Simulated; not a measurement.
# Cs2Ag4As4, PBE: a self-consistent calculation at fixed positions

Program: an electronic-structure code (development build), plane waves with its own PAW datasets. The cell is a crystal's, with a point defect. It was generated, and needn't be a real material.

## Input

Lengths are in Å, energies in eV and positions fractional. Keys for the starting density, mixing and convergence are left out.

```yaml
crystal:
  lattice:
    - [-2.127413, 7.246577, 5.811193]
    - [4.812633, 0.107213, 0.100022]
    - [2.34184, 2.311509, -5.588219]
  atoms:
    - { symbol: Cs, position: [0.000551, 0.965105, 0.995172] }
    - { symbol: Cs, position: [0.514571, 0.999513, 0.512087] }
    - { symbol: Ag, position: [0.35932, 0.244036, 0.867263] }
    - { symbol: Ag, position: [0.882716, 0.264069, 0.397466] }
    - { symbol: As, position: [0.129822, 0.724729, 0.657356] }
    - { symbol: Ag, position: [0.618261, 0.761259, 0.103263] }
    - { symbol: Ag, position: [0.190959, 0.405843, 0.420479] }
    - { symbol: As, position: [0.704092, 0.373752, 0.931706] }
    - { symbol: As, position: [0.319582, 0.604547, 0.092588] }
    - { symbol: As, position: [0.809754, 0.61124, 0.602411] }
kpoints:
  mp_grid: { grid: [2, 4, 3], shift: [0.5, 0.0, 0.0] }
magnetization:
  spin_polarized: false
scf:
  occupations: { method: fermi_dirac, width: 0.0269 }
  lower_state_search: "off"
hamiltonian:
  pseudopotentials: { kind: paw }
  xc: pbe
basis:
  ecutwfc: 420
```

## Result

- Free energy: -61128.3738 eV per cell, -6112.8374 eV per atom (its zero depends on the PAW datasets)
- Energy extrapolated to zero smearing: -61128.3688 eV per cell
- Valence electrons: 154
- k-points at the start of the run: 12
- Spin: not polarised

Electrons near each atom are the smooth valence density's integral over a sphere (radii in Å: Cs 1.40, Ag 1.40, As 1.40). The spheres may overlap, only waves up to 11 Å⁻¹ are summed, and the values aren't ionic charges.

| Atom | Electrons |
|---|---|
| Cs 1 | 6.73 |
| Cs 2 | 6.73 |
| Ag 3 | 17.95 |
| Ag 4 | 17.94 |
| As 5 | 13.75 |
| Ag 6 | 17.94 |
| Ag 7 | 18.06 |
| As 8 | 13.94 |
| As 9 | 13.92 |
| As 10 | 13.91 |

Long-wave Fourier components of the smooth valence density, as its integral over the cell times exp(-iG·r), in electrons:

| h k l | d, Å | Re | Im |
|---|---|---|---|
| 1 0 0 | 8.945 | 0.10 | -2.09 |
| 0 0 1 | 5.810 | 1.85 | 2.07 |
| 1 0 -1 | 5.686 | -40.9 | 0.52 |
| 0 1 0 | 4.492 | -31.9 | -4.42 |
| 2 0 0 | 4.473 | -29.2 | 2.61 |
| 1 -1 -1 | 4.365 | -25.4 | -8.00 |
| 1 0 1 | 4.331 | -31.0 | 2.22 |
| 0 1 1 | 4.246 | 6.45 | 10.1 |
| 2 0 -1 | 4.180 | 2.76 | 1.25 |
| 1 -1 0 | 4.160 | -1.54 | 9.49 |
| 1 1 0 | 3.882 | -8.29 | 0.29 |
| 2 -1 -1 | 3.664 | -5.07 | -7.03 |
| 1 1 1 | 3.462 | 2.27 | -4.01 |
| 2 -1 0 | 3.315 | 1.24 | -6.39 |

This state isn't known to be the ground state.
